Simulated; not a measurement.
# Sm, BLYP: a self-consistent calculation at fixed positions

Program: an electronic-structure code (development build), plane waves with its own PAW datasets. The cell is a known structure type with other elements put in, at an estimated volume. It was generated, and needn't be a real material.

## Input

Lengths are in Å, energies in eV and positions fractional. Keys for the starting density, mixing and convergence are left out.

```yaml
crystal:
  lattice:
    - [0.0, 2.470225, 2.470225]
    - [2.470225, 0.0, 2.470225]
    - [2.470225, 2.470225, 0.0]
  atoms:
    - { symbol: Sm, position: [0.0, 0.0, 0.0] }
kpoints:
  mp_grid: { grid: [6, 6, 6], shift: [0.0, 0.0, 0.0] }
magnetization:
  spin_polarized: false
scf:
  occupations: { method: gaussian, width: 0.0103 }
  lower_state_search: "off"
hamiltonian:
  pseudopotentials: { kind: paw }
  xc: blyp
basis:
  ecutwfc: 420
```

## Result

- Free energy: -8260.4124 eV per cell, -8260.4124 eV per atom (its zero depends on the PAW datasets)
- Energy extrapolated to zero smearing: -8260.4122 eV per cell
- Valence electrons: 16
- k-points at the start of the run: 16
- Spin: not polarised

Electrons near each atom are the smooth valence density's integral over a sphere (radii in Å: Sm 1.40). The spheres may overlap, only waves up to 11 Å⁻¹ are summed, and the values aren't ionic charges.

| Atom | Electrons |
|---|---|
| Sm 1 | 13.86 |

Long-wave Fourier components of the smooth valence density, as its integral over the cell times exp(-iG·r), in electrons:

| h k l | d, Å | Re | Im |
|---|---|---|---|
| 0 0 1 | 2.852 | 8.21 | 0.00 |
| 0 1 0 | 2.852 | 8.21 | 0.00 |
| 1 0 0 | 2.852 | 8.21 | 0.00 |
| 1 1 1 | 2.852 | 8.21 | 0.00 |
| 0 1 1 | 2.470 | 7.01 | 0.00 |
| 1 0 1 | 2.470 | 7.01 | 0.00 |
| 1 1 0 | 2.470 | 7.01 | 0.00 |
| 0 1 -1 | 1.747 | 3.88 | 0.00 |
| 1 0 -1 | 1.747 | 3.88 | 0.00 |
| 1 1 2 | 1.747 | 3.88 | 0.00 |
| 1 2 1 | 1.747 | 3.88 | 0.00 |
| 1 -1 0 | 1.747 | 3.88 | 0.00 |
| 2 1 1 | 1.747 | 3.88 | 0.00 |
| 1 1 -1 | 1.490 | 2.53 | 0.00 |

A later search on this cell and these settings reached a state 170 meV per atom lower, so the state above isn't the ground state.
